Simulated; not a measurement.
# ZnMgC2O6, PBE: a self-consistent calculation at fixed positions

Program: an electronic-structure code (development build), plane waves with its own PAW datasets. The cell is a known structure type with other elements put in, then strained and with its atoms displaced. It was generated, and needn't be a real material.

## Input

Lengths are in Å, energies in eV and positions fractional. Keys for the starting density, mixing and convergence are left out.

```yaml
crystal:
  lattice:
    - [2.234174, 3.879938, -0.031611]
    - [-2.237056, 3.881601, -0.033829]
    - [0.003381, -2.628415, 4.845495]
  atoms:
    - { symbol: Zn, position: [0.006346, 0.968884, 0.989725] }
    - { symbol: Mg, position: [0.488233, 0.507275, 0.503778] }
    - { symbol: C, position: [0.235045, 0.25566, 0.736764] }
    - { symbol: C, position: [0.755272, 0.759965, 0.264466] }
    - { symbol: O, position: [0.727831, 0.789696, 0.830835] }
    - { symbol: O, position: [0.305844, 0.735302, 0.832347] }
    - { symbol: O, position: [0.767966, 0.300927, 0.841041] }
    - { symbol: O, position: [0.244458, 0.23745, 0.174688] }
    - { symbol: O, position: [0.653948, 0.249343, 0.175769] }
    - { symbol: O, position: [0.219294, 0.686734, 0.153514] }
kpoints:
  mp_grid: { grid: [5, 5, 4], shift: [0.0, 0.0, 0.0] }
magnetization:
  spin_polarized: false
scf:
  occupations: { method: fermi_dirac, width: 0.0188 }
  lower_state_search: "off"
hamiltonian:
  pseudopotentials: { kind: paw }
  xc: pbe
basis:
  ecutwfc: 420
```

## Result

- Free energy: -9112.9942 eV per cell, -911.2994 eV per atom (its zero depends on the PAW datasets)
- Energy extrapolated to zero smearing: -9112.9920 eV per cell
- Valence electrons: 66
- k-points at the start of the run: 51
- Spin: not polarised

Electrons near each atom are the smooth valence density's integral over a sphere (radii in Å: Zn 1.40, Mg 1.40, C 1.06, O 0.95). The spheres may overlap, only waves up to 11 Å⁻¹ are summed, and the values aren't ionic charges.

| Atom | Electrons |
|---|---|
| Zn 1 | 17.41 |
| Mg 2 | 10.29 |
| C 3 | 2.92 |
| C 4 | 2.91 |
| O 5 | 5.77 |
| O 6 | 5.78 |
| O 7 | 5.66 |
| O 8 | 5.63 |
| O 9 | 5.57 |
| O 10 | 5.80 |

Long-wave Fourier components of the smooth valence density, as its integral over the cell times exp(-iG·r), in electrons:

| h k l | d, Å | Re | Im |
|---|---|---|---|
| 0 0 1 | 4.823 | 17.0 | 0.78 |
| 1 1 -1 | 3.764 | -0.85 | 0.53 |
| 0 1 0 | 3.735 | -0.95 | 1.90 |
| 1 0 0 | 3.734 | -1.70 | -1.45 |
| 0 1 -1 | 3.429 | 19.4 | 1.04 |
| 1 0 -1 | 3.425 | 18.8 | -0.72 |
| 1 1 0 | 3.396 | 18.7 | 3.72 |
| 1 1 -2 | 2.669 | 10.0 | -0.92 |
| 1 0 1 | 2.634 | 9.04 | 0.22 |
| 0 1 1 | 2.632 | 8.58 | 2.15 |
| 0 0 2 | 2.412 | -0.51 | 0.98 |
| 0 1 -2 | 2.329 | 7.21 | 0.69 |
| 1 0 -2 | 2.327 | 9.84 | -1.70 |
| 1 1 1 | 2.301 | 8.89 | 2.95 |

This state isn't known to be the ground state.
